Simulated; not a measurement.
# Ni4Sb2Te4, a composed functional: a self-consistent calculation at fixed positions

Program: an electronic-structure code (development build), plane waves with its own PAW datasets. The cell is a crystal's, with a point defect. It was generated, and needn't be a real material.

## Input

Lengths are in Å, energies in eV and positions fractional. Keys for the starting density, mixing and convergence are left out.

```yaml
crystal:
  lattice:
    - [1.987901, 3.384617, 0.011031]
    - [-1.968581, 3.373462, -0.030054]
    - [0.164826, -0.044061, 15.794189]
  atoms:
    - { symbol: Ni, position: [0.97019, 0.996409, 0.174886] }
    - { symbol: Ni, position: [0.011662, 0.989323, 0.667623] }
    - { symbol: Ni, position: [0.006913, 0.925616, 0.339398] }
    - { symbol: Ni, position: [0.002561, 0.990828, 0.845018] }
    - { symbol: Sb, position: [0.315236, 0.334031, 0.246222] }
    - { symbol: Te, position: [0.705622, 0.598429, 0.752341] }
    - { symbol: Te, position: [0.30063, 0.34526, 0.588314] }
    - { symbol: Te, position: [0.623869, 0.682615, 0.082055] }
    - { symbol: Sb, position: [0.329369, 0.340833, 0.924028] }
    - { symbol: Te, position: [0.67552, 0.643429, 0.40967] }
kpoints:
  mp_grid: { grid: [5, 5, 2], shift: [0.5, 0.5, 0.0] }
magnetization:
  spin_polarized: false
scf:
  occupations: { method: fermi_dirac, width: 0.1027 }
  lower_state_search: "off"
hamiltonian:
  pseudopotentials: { kind: paw }
  xc:
    exchange: { pbe: { weight: 1.0, kappa: 0.883, mu: 0.1149 } }
    correlation: pbe
basis:
  ecutwfc: 420
```

## Result

- Free energy: -63504.9890 eV per cell, -6350.4989 eV per atom (its zero depends on the PAW datasets)
- Energy extrapolated to zero smearing: -63504.8814 eV per cell
- Valence electrons: 166
- k-points at the start of the run: 26
- Spin: not polarised

Electrons near each atom are the smooth valence density's integral over a sphere (radii in Å: Ni 1.38, Sb 1.40, Te 1.40). The spheres may overlap, only waves up to 11 Å⁻¹ are summed, and the values aren't ionic charges.

| Atom | Electrons |
|---|---|
| Ni 1 | 17.83 |
| Ni 2 | 17.84 |
| Ni 3 | 17.91 |
| Ni 4 | 17.73 |
| Sb 5 | 13.20 |
| Te 6 | 14.15 |
| Te 7 | 14.06 |
| Te 8 | 14.02 |
| Sb 9 | 13.04 |
| Te 10 | 14.13 |

Long-wave Fourier components of the smooth valence density, as its integral over the cell times exp(-iG·r), in electrons:

| h k l | d, Å | Re | Im |
|---|---|---|---|
| 0 0 1 | 15.791 | 0.53 | -0.90 |
| 0 0 2 | 7.896 | -32.7 | 1.37 |
| 0 0 3 | 5.264 | 3.97 | 2.22 |
| 0 0 4 | 3.948 | -33.7 | 5.55 |
| 1 0 0 | 3.422 | 30.7 | -0.08 |
| 0 1 0 | 3.405 | 21.0 | 7.03 |
| 1 1 0 | 3.379 | 27.9 | 5.19 |
| 1 0 1 | 3.355 | -2.41 | 4.05 |
| 0 1 -1 | 3.343 | -4.69 | 0.63 |
| 1 0 -1 | 3.334 | -5.91 | -1.70 |
| 0 1 1 | 3.315 | 9.46 | -4.78 |
| 1 1 -1 | 3.308 | -4.86 | -2.95 |
| 1 1 1 | 3.300 | 8.60 | 0.40 |
| 0 0 5 | 3.158 | 5.36 | -0.38 |

This state isn't known to be the ground state.
